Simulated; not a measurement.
# Tb2O4, PBE: a self-consistent calculation at fixed positions

Program: an electronic-structure code (development build), plane waves with its own PAW datasets. The cell is a known structure type with other elements put in, at an estimated volume. It was generated, and needn't be a real material.

## Input

Lengths are in Å, energies in eV and positions fractional. Keys for the starting density, mixing and convergence are left out.

```yaml
crystal:
  lattice:
    - [2.60019292, 2.60019292, 0.0]
    - [-2.60019292, 2.60019292, 0.0]
    - [0.0, 0.0, 5.20038583]
  atoms:
    - { symbol: Tb, position: [0.0, 0.0, 0.0], spin: 7.0 }
    - { symbol: Tb, position: [0.5, 0.5, 0.5], spin: -7.0 }
    - { symbol: O, position: [0.5, 0.0, 0.25] }
    - { symbol: O, position: [0.0, 0.5, 0.75] }
    - { symbol: O, position: [0.5, 0.0, 0.75] }
    - { symbol: O, position: [0.0, 0.5, 0.25] }
kpoints:
  mp_grid: { grid: [5, 5, 4], shift: [0.0, 0.0, 0.0] }
magnetization:
  spin_polarized: true
scf:
  occupations: { method: fermi_dirac, width: 0.0581 }
hamiltonian:
  pseudopotentials: { kind: paw }
  xc: pbe
basis:
  ecutwfc: 420
```

## Result

- Free energy: -22165.3712 eV per cell, -3694.2285 eV per atom (its zero depends on the PAW datasets)
- Energy extrapolated to zero smearing: -22165.3694 eV per cell
- Valence electrons: 62
- k-points at the start of the run: 18
- Spin: collinear
- Total spin moment of the cell: about 0.0 μB

Electrons near each atom are the smooth valence density's integral over a sphere (radii in Å: Tb 1.40, O 0.95). The spheres may overlap, only waves up to 11 Å⁻¹ are summed, and the values aren't ionic charges. The spin moments are the program's own, from other spheres that don't overlap.

| Atom | Electrons | Spin moment, μB |
|---|---|---|
| Tb 1 | 16.99 | 6.23 |
| Tb 2 | 16.99 | -6.23 |
| O 3 | 5.73 | 0.00 |
| O 4 | 5.73 | 0.00 |
| O 5 | 5.73 | 0.00 |
| O 6 | 5.73 | 0.00 |

Long-wave Fourier components of the smooth valence density, as its integral over the cell times exp(-iG·r), in electrons:

| h k l | d, Å | Re | Im |
|---|---|---|---|
| 0 1 1 | 3.002 | 22.9 | 0.00 |
| 0 1 -1 | 3.002 | 22.9 | 0.00 |
| 1 0 1 | 3.002 | 22.9 | 0.00 |
| 1 0 -1 | 3.002 | 22.9 | 0.00 |
| 1 1 0 | 2.600 | 3.88 | 0.00 |
| 1 -1 0 | 2.600 | 3.88 | 0.00 |
| 0 0 2 | 2.600 | 3.87 | 0.00 |
| 0 2 0 | 1.839 | 23.9 | 0.00 |
| 2 0 0 | 1.839 | 23.9 | 0.00 |
| 1 1 2 | 1.839 | 23.9 | 0.00 |
| 1 1 -2 | 1.839 | 23.9 | 0.00 |
| 1 -1 2 | 1.839 | 23.9 | 0.00 |
| 1 -1 -2 | 1.839 | 23.9 | 0.00 |
| 1 2 1 | 1.568 | 9.89 | 0.00 |

This state isn't known to be the ground state. An open f shell has many self-consistent states, and a run often ends in a higher one.
